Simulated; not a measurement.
# Y2Ru4Si4, r2SCAN: a self-consistent calculation at fixed positions

Program: an electronic-structure code (development build), plane waves with its own PAW datasets. The cell is strained, with displaced atoms. It was generated, and needn't be a real material.

## Input

Lengths are in Å, energies in eV and positions fractional. Keys for the starting density, mixing and convergence are left out.

```yaml
crystal:
  lattice:
    - [-2.100364, 2.041888, 4.886585]
    - [4.280596, 0.055998, 0.010401]
    - [2.212361, 6.22993, -4.883216]
  atoms:
    - { symbol: "Y", position: [0.993804, 0.96011, 0.996355] }
    - { symbol: "Y", position: [0.512576, 0.051761, 0.501503] }
    - { symbol: Ru, position: [0.122839, 0.218487, 0.638842] }
    - { symbol: Ru, position: [0.626038, 0.260839, 0.131662] }
    - { symbol: Ru, position: [0.374181, 0.743141, 0.865912] }
    - { symbol: Ru, position: [0.846976, 0.731512, 0.391176] }
    - { symbol: Si, position: [0.048749, 0.349888, 0.308815] }
    - { symbol: Si, position: [0.538927, 0.360981, 0.807913] }
    - { symbol: Si, position: [0.428652, 0.605978, 0.191177] }
    - { symbol: Si, position: [0.943947, 0.600198, 0.700613] }
kpoints:
  mp_grid: { grid: [4, 5, 3], shift: [0.5, 0.5, 0.5] }
magnetization:
  spin_polarized: false
scf:
  occupations: { method: fermi_dirac, width: 0.0188 }
  lower_state_search: "off"
hamiltonian:
  pseudopotentials: { kind: paw }
  xc: r2scan
basis:
  ecutwfc: 500
```

## Result

- Free energy: -33846.9758 eV per cell, -3384.6976 eV per atom (its zero depends on the PAW datasets)
- Energy extrapolated to zero smearing: -33846.9714 eV per cell
- Valence electrons: 102
- k-points at the start of the run: 30
- Spin: not polarised

Electrons near each atom are the smooth valence density's integral over a sphere (radii in Å: Y 1.40, Ru 1.40, Si 1.40). The spheres may overlap, only waves up to 11 Å⁻¹ are summed, and the values aren't ionic charges.

| Atom | Electrons |
|---|---|
| Y 1 | 8.77 |
| Y 2 | 8.81 |
| Ru 3 | 15.44 |
| Ru 4 | 15.37 |
| Ru 5 | 15.44 |
| Ru 6 | 15.35 |
| Si 7 | 3.74 |
| Si 8 | 3.97 |
| Si 9 | 3.81 |
| Si 10 | 3.97 |

Long-wave Fourier components of the smooth valence density, as its integral over the cell times exp(-iG·r), in electrons:

| h k l | d, Å | Re | Im |
|---|---|---|---|
| 0 0 1 | 7.615 | -0.96 | 2.52 |
| 1 0 0 | 5.122 | -1.52 | 2.26 |
| 1 0 -1 | 4.891 | -36.4 | -5.18 |
| 0 1 0 | 3.928 | 7.16 | -1.04 |
| 1 -1 -1 | 3.914 | 7.13 | 0.35 |
| 1 0 1 | 3.809 | 11.6 | -0.39 |
| 0 0 2 | 3.808 | 5.67 | 0.24 |
| 0 1 1 | 3.774 | -2.50 | 5.01 |
| 1 -1 0 | 3.690 | 2.71 | -4.06 |
| 1 0 -2 | 3.536 | 2.25 | 5.43 |
| 1 -1 -2 | 3.304 | 4.31 | -4.87 |
| 0 1 -1 | 3.263 | -0.01 | -0.82 |
| 0 1 2 | 3.014 | -24.4 | 0.82 |
| 1 -1 1 | 2.935 | -23.7 | 2.50 |

This state isn't known to be the ground state.
